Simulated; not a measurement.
# Pb2O12Li16, PBE: a self-consistent calculation at fixed positions

Program: an electronic-structure code (development build), plane waves with its own PAW datasets. The cell is a slab in vacuum. It was generated, and needn't be a real material.

## Input

Lengths are in Å, energies in eV and positions fractional. Keys for the starting density, mixing and convergence are left out.

```yaml
crystal:
  lattice:
    - [5.526667, 0.0, 0.0]
    - [-0.007581, -6.451086, 0.0]
    - [0.0, 0.0, 24.79900152]
  atoms:
    - { symbol: Pb, position: [0.962847, 0.974372, 0.34275574] }
    - { symbol: Pb, position: [0.470643, 0.555127, 0.51001679] }
    - { symbol: O, position: [0.28362, 0.16131, 0.36800407] }
    - { symbol: O, position: [0.791543, 0.741601, 0.53717928] }
    - { symbol: O, position: [0.814024, 0.018455, 0.42588383] }
    - { symbol: O, position: [0.320433, 0.600653, 0.59224736] }
    - { symbol: O, position: [0.292419, 0.877318, 0.48430099] }
    - { symbol: O, position: [0.796828, 0.443329, 0.65306345] }
    - { symbol: O, position: [0.143567, 0.372349, 0.48441595] }
    - { symbol: O, position: [0.649612, 0.946386, 0.65249765] }
    - { symbol: O, position: [0.6196, 0.512856, 0.42779037] }
    - { symbol: O, position: [0.123902, 0.083025, 0.59537829] }
    - { symbol: O, position: [0.13883, 0.665097, 0.36694935] }
    - { symbol: O, position: [0.642685, 0.242272, 0.53558576] }
    - { symbol: Li, position: [0.967337, 0.725076, 0.46216074] }
    - { symbol: Li, position: [0.461371, 0.312136, 0.62830058] }
    - { symbol: Li, position: [0.47328, 0.797293, 0.39316307] }
    - { symbol: Li, position: [0.962469, 0.375299, 0.56134934] }
    - { symbol: Li, position: [0.156596, 0.082915, 0.44216249] }
    - { symbol: Li, position: [0.664143, 0.667407, 0.61156692] }
    - { symbol: Li, position: [0.599349, 0.222538, 0.3853804] }
    - { symbol: Li, position: [0.103454, 0.812744, 0.55369617] }
    - { symbol: Li, position: [0.639701, 0.972918, 0.48941465] }
    - { symbol: Li, position: [0.136813, 0.554093, 0.65724427] }
    - { symbol: Li, position: [0.277556, 0.453341, 0.41222502] }
    - { symbol: Li, position: [0.77351, 0.02526, 0.57784269] }
    - { symbol: Li, position: [0.835265, 0.307222, 0.46507284] }
    - { symbol: Li, position: [0.331179, 0.889671, 0.63502299] }
    - { symbol: Li, position: [0.795153, 0.564638, 0.36491538] }
    - { symbol: Li, position: [0.301363, 0.14286, 0.53178861] }
kpoints:
  mp_grid: { grid: [3, 3, 1], shift: [0.0, 0.0, 0.0] }
magnetization:
  spin_polarized: false
scf:
  occupations: { method: methfessel_paxton, width: 0.0124 }
  lower_state_search: "off"
hamiltonian:
  pseudopotentials: { kind: paw }
  xc: pbe
efield:
  axis: 3
  dipole_correction: true
  amplitude: -0.2
basis:
  ecutwfc: 420
```

## Result

- Free energy: -33909.0998 eV per cell, -1130.3033 eV per atom (its zero depends on the PAW datasets)
- Energy extrapolated to zero smearing: -33909.0996 eV per cell
- Valence electrons: 148
- k-points at the start of the run: 5
- Spin: not polarised

Electrons near each atom are the smooth valence density's integral over a sphere (radii in Å: Pb 1.40, O 0.95, Li 1.40). The spheres may overlap, only waves up to 11 Å⁻¹ are summed, and the values aren't ionic charges.

| Atom | Electrons |
|---|---|
| Pb 1 | 12.05 |
| Pb 2 | 12.04 |
| O 3 | 5.58 |
| O 4 | 5.64 |
| O 5 | 5.66 |
| O 6 | 5.64 |
| O 7 | 5.62 |
| O 8 | 5.42 |
| O 9 | 5.64 |
| O 10 | 5.41 |
| O 11 | 5.66 |
| O 12 | 5.54 |
| O 13 | 5.56 |
| O 14 | 5.63 |
| Li 15 | 2.93 |
| Li 16 | 2.65 |
| Li 17 | 2.72 |
| Li 18 | 2.91 |
| Li 19 | 3.74 |
| Li 20 | 3.60 |
| Li 21 | 3.40 |
| Li 22 | 3.77 |
| Li 23 | 3.64 |
| Li 24 | 2.94 |
| Li 25 | 3.59 |
| Li 26 | 3.54 |
| Li 27 | 3.74 |
| Li 28 | 3.43 |
| Li 29 | 3.15 |
| Li 30 | 3.63 |

Long-wave Fourier components of the smooth valence density, as its integral over the cell times exp(-iG·r), in electrons:

| h k l | d, Å | Re | Im |
|---|---|---|---|
| 0 0 1 | 24.799 | -120 | -4.09 |
| 0 0 2 | 12.399 | 56.4 | 4.17 |
| 0 0 3 | 8.266 | 0.76 | -0.05 |
| 0 1 0 | 6.451 | 2.00 | 5.88 |
| 0 1 1 | 6.243 | 1.84 | -13.7 |
| 0 1 -1 | 6.243 | 2.15 | 5.10 |
| 0 0 4 | 6.200 | -20.9 | -4.90 |
| 0 1 2 | 5.723 | -8.90 | 10.8 |
| 0 1 -2 | 5.723 | -11.0 | -8.78 |
| 1 0 0 | 5.527 | 0.49 | 0.82 |
| 1 0 1 | 5.394 | -1.56 | -10.3 |
| 1 0 -1 | 5.394 | 8.57 | 11.8 |
| 0 1 3 | 5.086 | 11.7 | -0.02 |
| 0 1 -3 | 5.086 | 16.5 | 2.53 |

This state isn't known to be the ground state.
